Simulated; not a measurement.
# NdP2Ni2, r2SCAN: a self-consistent calculation at fixed positions

Program: an electronic-structure code (development build), plane waves with its own PAW datasets. The cell is disordered. It was generated, and needn't be a real material.

## Input

Lengths are in Å, energies in eV and positions fractional. Keys for the starting density, mixing and convergence are left out.

```yaml
crystal:
  lattice:
    - [4.98495, 0.370294, -0.329555]
    - [0.519378, 3.86188, 0.30634]
    - [0.253113, -0.502998, 3.79655]
  atoms:
    - { symbol: Nd, position: [0.260208, 0.6525, 0.719458] }
    - { symbol: P, position: [0.585438, 0.369506, 0.200487] }
    - { symbol: P, position: [0.856771, 0.724332, 0.178843] }
    - { symbol: Ni, position: [0.999064, 0.197576, 0.364017] }
    - { symbol: Ni, position: [0.678239, 0.019454, 0.727206] }
kpoints:
  mp_grid: { grid: [4, 5, 5], shift: [0.0, 0.0, 0.0] }
magnetization:
  spin_polarized: false
scf:
  occupations: { method: gaussian, width: 0.0548 }
  lower_state_search: standard
hamiltonian:
  pseudopotentials: { kind: paw }
  xc: r2scan
basis:
  ecutwfc: 500
```

## Result

- Free energy: -20552.6302 eV per cell, -4110.5260 eV per atom (its zero depends on the PAW datasets)
- Energy extrapolated to zero smearing: -20552.6186 eV per cell
- Valence electrons: 60
- k-points at the start of the run: 51
- Spin: not polarised

Electrons near each atom are the smooth valence density's integral over a sphere (radii in Å: Nd 1.40, P 1.39, Ni 1.38). The spheres may overlap, only waves up to 11 Å⁻¹ are summed, and the values aren't ionic charges.

| Atom | Electrons |
|---|---|
| Nd 1 | 11.86 |
| P 2 | 5.32 |
| P 3 | 5.42 |
| Ni 4 | 18.31 |
| Ni 5 | 18.15 |

Long-wave Fourier components of the smooth valence density, as the integral over the cell of the density times exp(-iG·r), in electrons:

| h k l | d, Å | Re | Im |
|---|---|---|---|
| 1 0 0 | 4.908 | 7.60 | 8.76 |
| 0 0 1 | 3.834 | -11.7 | 6.95 |
| 0 1 0 | 3.826 | 12.6 | -8.45 |
| 1 1 0 | 3.361 | 6.71 | 5.72 |
| 1 0 -1 | 3.022 | -4.43 | 16.6 |
| 1 0 1 | 3.021 | -11.7 | -15.9 |
| 0 1 -1 | 2.768 | 7.74 | 0.19 |
| 1 -1 0 | 2.762 | -6.11 | 24.5 |
| 0 1 1 | 2.653 | -16.0 | 15.1 |
| 1 1 -1 | 2.576 | 19.5 | 8.89 |
| 1 1 1 | 2.482 | -25.1 | 2.81 |
| 2 0 0 | 2.454 | 0.27 | -8.59 |
| 2 1 0 | 2.284 | -3.81 | -22.9 |
| 1 -1 1 | 2.274 | -5.68 | -22.3 |

This state isn't known to be the ground state. Spin polarisation was switched off, and a magnetic state may lie much lower.
